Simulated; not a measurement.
# Ni2Te4, PBE: a self-consistent calculation at fixed positions

Program: an electronic-structure code (development build), plane waves with its own PAW datasets. The cell is strained, with displaced atoms. It was generated, and needn't be a real material.

## Input

Lengths are in Å, energies in eV and positions fractional. Keys for the starting density, mixing and convergence are left out.

```yaml
crystal:
  lattice:
    - [1.944401, 3.373972, -5.330997]
    - [-1.94093, 3.37212, 9.6e-05]
    - [1.947116, 3.375843, 5.333168]
  atoms:
    - { symbol: Ni, position: [0.011722, 0.002983, 0.002665] }
    - { symbol: Ni, position: [0.510307, 0.028327, 0.506575] }
    - { symbol: Te, position: [0.016358, 0.360345, 0.263365] }
    - { symbol: Te, position: [0.541241, 0.364031, 0.797264] }
    - { symbol: Te, position: [0.452914, 0.639467, 0.208006] }
    - { symbol: Te, position: [0.966412, 0.666539, 0.708666] }
kpoints:
  mp_grid: { grid: [3, 5, 3], shift: [0.0, 0.0, 0.0] }
magnetization:
  spin_polarized: false
scf:
  occupations: { method: fermi_dirac }
  lower_state_search: "off"
hamiltonian:
  pseudopotentials: { kind: paw }
  xc: pbe
basis:
  ecutwfc: 420
```

## Result

- Free energy: -39600.3885 eV per cell, -6600.0647 eV per atom (its zero depends on the PAW datasets)
- Energy extrapolated to zero smearing: -39600.3281 eV per cell
- Valence electrons: 100
- k-points at the start of the run: 23
- Spin: not polarised

Electrons near each atom are the smooth valence density's integral over a sphere (radii in Å: Ni 1.38, Te 1.40). The spheres may overlap, only waves up to 11 Å⁻¹ are summed, and the values aren't ionic charges.

| Atom | Electrons |
|---|---|
| Ni 1 | 17.86 |
| Ni 2 | 17.72 |
| Te 3 | 14.07 |
| Te 4 | 14.06 |
| Te 5 | 14.09 |
| Te 6 | 14.08 |

Long-wave Fourier components of the smooth valence density, as its integral over the cell times exp(-iG·r), in electrons:

| h k l | d, Å | Re | Im |
|---|---|---|---|
| 0 0 1 | 5.699 | 2.86 | -0.11 |
| 1 0 0 | 5.696 | 0.64 | 0.81 |
| 1 0 -1 | 5.332 | 32.1 | -1.30 |
| 0 1 1 | 3.655 | -3.08 | 2.31 |
| 1 1 0 | 3.655 | 3.39 | 2.78 |
| 1 1 1 | 3.373 | 9.68 | -6.23 |
| 1 0 1 | 3.370 | 11.1 | -3.77 |
| 0 1 0 | 3.366 | 3.49 | -1.67 |
| 1 0 -2 | 3.145 | -0.33 | 2.48 |
| 2 0 -1 | 3.143 | -2.56 | -0.79 |
| 0 1 2 | 2.851 | 57.5 | -3.58 |
| 2 1 0 | 2.850 | -5.54 | -7.02 |
| 0 0 2 | 2.849 | -5.21 | -4.00 |
| 2 0 0 | 2.848 | 58.2 | -1.32 |

This state isn't known to be the ground state.
